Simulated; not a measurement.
# Pd4S8, BLYP +U: a self-consistent calculation at fixed positions

Program: an electronic-structure code (development build), plane waves with its own PAW datasets. The cell is a known structure type with other elements put in, at an estimated volume. It was generated, and needn't be a real material.

## Input

Lengths are in Å, energies in eV and positions fractional. Keys for the starting density, mixing and convergence are left out.

```yaml
crystal:
  lattice:
    - [5.51611842, 0.0, 0.0]
    - [0.0, 5.63343553, 0.0]
    - [0.0, 0.0, 7.38714499]
  atoms:
    - { symbol: Pd, position: [0.0, 0.0, 0.0] }
    - { symbol: Pd, position: [0.5, 0.0, 0.5] }
    - { symbol: Pd, position: [0.5, 0.5, 0.0] }
    - { symbol: Pd, position: [0.0, 0.5, 0.5] }
    - { symbol: S, position: [0.11125, 0.11799, 0.40573] }
    - { symbol: S, position: [0.38875, 0.88201, 0.90573] }
    - { symbol: S, position: [0.61125, 0.38201, 0.59427] }
    - { symbol: S, position: [0.88875, 0.61799, 0.09427] }
    - { symbol: S, position: [0.88875, 0.88201, 0.59427] }
    - { symbol: S, position: [0.61125, 0.11799, 0.09427] }
    - { symbol: S, position: [0.38875, 0.61799, 0.40573] }
    - { symbol: S, position: [0.11125, 0.38201, 0.90573] }
kpoints:
  mp_grid: { grid: [3, 3, 3], shift: [0.0, 0.0, 0.5] }
magnetization:
  spin_polarized: false
scf:
  occupations: { method: gaussian, width: 0.1685 }
  lower_state_search: "off"
hamiltonian:
  pseudopotentials: { kind: paw }
  xc: blyp
  hubbard:
    projectors: all-electron-ortho-atomic
    sites: [{ species: Pd, l: d, u: 3.8, j: 0.84 }]
basis:
  ecutwfc: 420
```

## Result

- Free energy: -35201.1221 eV per cell, -2933.4268 eV per atom (its zero depends on the PAW datasets)
- Energy extrapolated to zero smearing: -35201.1209 eV per cell
- Valence electrons: 120
- k-points at the start of the run: 8
- Spin: not polarised

Electrons near each atom are the smooth valence density's integral over a sphere (radii in Å: Pd 1.40, S 1.32). The spheres may overlap, only waves up to 11 Å⁻¹ are summed, and the values aren't ionic charges.

| Atom | Electrons |
|---|---|
| Pd 1 | 17.54 |
| Pd 2 | 17.54 |
| Pd 3 | 17.54 |
| Pd 4 | 17.54 |
| S 5 | 5.32 |
| S 6 | 5.32 |
| S 7 | 5.32 |
| S 8 | 5.32 |
| S 9 | 5.32 |
| S 10 | 5.32 |
| S 11 | 5.32 |
| S 12 | 5.32 |

Eigenvalues of the Hubbard occupation matrices (for one spin):

- Pd 1 4d: 0.70 0.96 0.97 0.98 0.98
- Pd 2 4d: 0.70 0.96 0.97 0.98 0.98
- Pd 3 4d: 0.70 0.96 0.97 0.98 0.98
- Pd 4 4d: 0.70 0.96 0.97 0.98 0.98

Long-wave Fourier components of the smooth valence density, as its integral over the cell times exp(-iG·r), in electrons:

| h k l | d, Å | Re | Im |
|---|---|---|---|
| 0 0 2 | 3.694 | 63.4 | 0.00 |
| 1 1 1 | 3.477 | 39.9 | 0.00 |
| 1 1 -1 | 3.477 | 39.9 | 0.00 |
| 1 -1 1 | 3.477 | 39.9 | 0.00 |
| 1 -1 -1 | 3.477 | 39.9 | 0.00 |
| 1 0 2 | 3.069 | 12.3 | 0.00 |
| 1 0 -2 | 3.069 | -12.3 | 0.00 |
| 0 2 0 | 2.817 | 46.2 | 0.00 |
| 2 0 0 | 2.758 | 46.8 | 0.00 |
| 1 1 2 | 2.695 | 7.96 | 0.00 |
| 1 1 -2 | 2.695 | -7.96 | 0.00 |
| 1 -1 2 | 2.695 | -7.96 | 0.00 |
| 1 -1 -2 | 2.695 | 7.96 | 0.00 |
| 0 2 1 | 2.632 | -8.96 | 0.00 |

This state isn't known to be the ground state.
